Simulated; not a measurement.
# Pb2Ag2Br2As2, r2SCAN: a self-consistent calculation at fixed positions

Program: an electronic-structure code (development build), plane waves with its own PAW datasets. The cell is a known structure type with other elements put in, then strained and with its atoms displaced. It was generated, and needn't be a real material.

## Input

Lengths are in Å, energies in eV and positions fractional. Keys for the starting density, mixing and convergence are left out.

```yaml
crystal:
  lattice:
    - [4.245226, -0.018458, 0.010967]
    - [-0.018458, 4.232828, 0.005679]
    - [0.030495, 0.015793, 11.762499]
  atoms:
    - { symbol: Pb, position: [0.29662, 0.184379, 0.903982] }
    - { symbol: Pb, position: [0.768242, 0.73457, 0.097898] }
    - { symbol: Ag, position: [0.192634, 0.283876, 0.352438] }
    - { symbol: Ag, position: [0.725716, 0.773089, 0.656353] }
    - { symbol: Br, position: [0.269769, 0.280037, 0.610992] }
    - { symbol: Br, position: [0.805162, 0.682371, 0.435577] }
    - { symbol: As, position: [0.816407, 0.260118, 0.980732] }
    - { symbol: As, position: [0.25739, 0.814165, 0.023552] }
kpoints:
  mp_grid: { grid: [4, 4, 2], shift: [0.0, 0.0, 0.0] }
magnetization:
  spin_polarized: false
scf:
  occupations: { method: fermi_dirac }
  lower_state_search: "off"
hamiltonian:
  pseudopotentials: { kind: paw }
  xc: r2scan
basis:
  ecutwfc: 500
```

## Result

- Free energy: -54354.1913 eV per cell, -6794.2739 eV per atom (its zero depends on the PAW datasets)
- Energy extrapolated to zero smearing: -54354.1463 eV per cell
- Valence electrons: 110
- k-points at the start of the run: 20
- Spin: not polarised

Electrons near each atom are the smooth valence density's integral over a sphere (radii in Å: Pb 1.40, Ag 1.40, Br 1.40, As 1.40). The spheres may overlap, only waves up to 11 Å⁻¹ are summed, and the values aren't ionic charges.

| Atom | Electrons |
|---|---|
| Pb 1 | 12.84 |
| Pb 2 | 12.60 |
| Ag 3 | 17.81 |
| Ag 4 | 17.82 |
| Br 5 | 6.04 |
| Br 6 | 6.11 |
| As 7 | 14.85 |
| As 8 | 15.21 |

Long-wave Fourier components of the smooth valence density, as its integral over the cell times exp(-iG·r), in electrons:

| h k l | d, Å | Re | Im |
|---|---|---|---|
| 0 0 1 | 11.762 | 18.1 | 1.73 |
| 0 0 2 | 5.881 | 27.3 | -1.66 |
| 1 0 0 | 4.245 | 6.62 | -0.10 |
| 0 1 0 | 4.233 | 3.23 | -0.27 |
| 1 0 1 | 4.000 | -11.3 | -9.59 |
| 1 0 -1 | 3.986 | 11.3 | 7.56 |
| 0 1 1 | 3.986 | 3.10 | 6.21 |
| 0 1 -1 | 3.979 | 15.2 | -6.58 |
| 0 0 3 | 3.921 | 45.6 | -3.45 |
| 1 0 2 | 3.451 | 32.6 | 5.15 |
| 0 1 2 | 3.440 | 44.0 | -3.31 |
| 1 0 -2 | 3.434 | -25.6 | -6.72 |
| 0 1 -2 | 3.431 | -37.2 | 1.82 |
| 1 -1 0 | 3.010 | 21.8 | 2.33 |

This state isn't known to be the ground state.
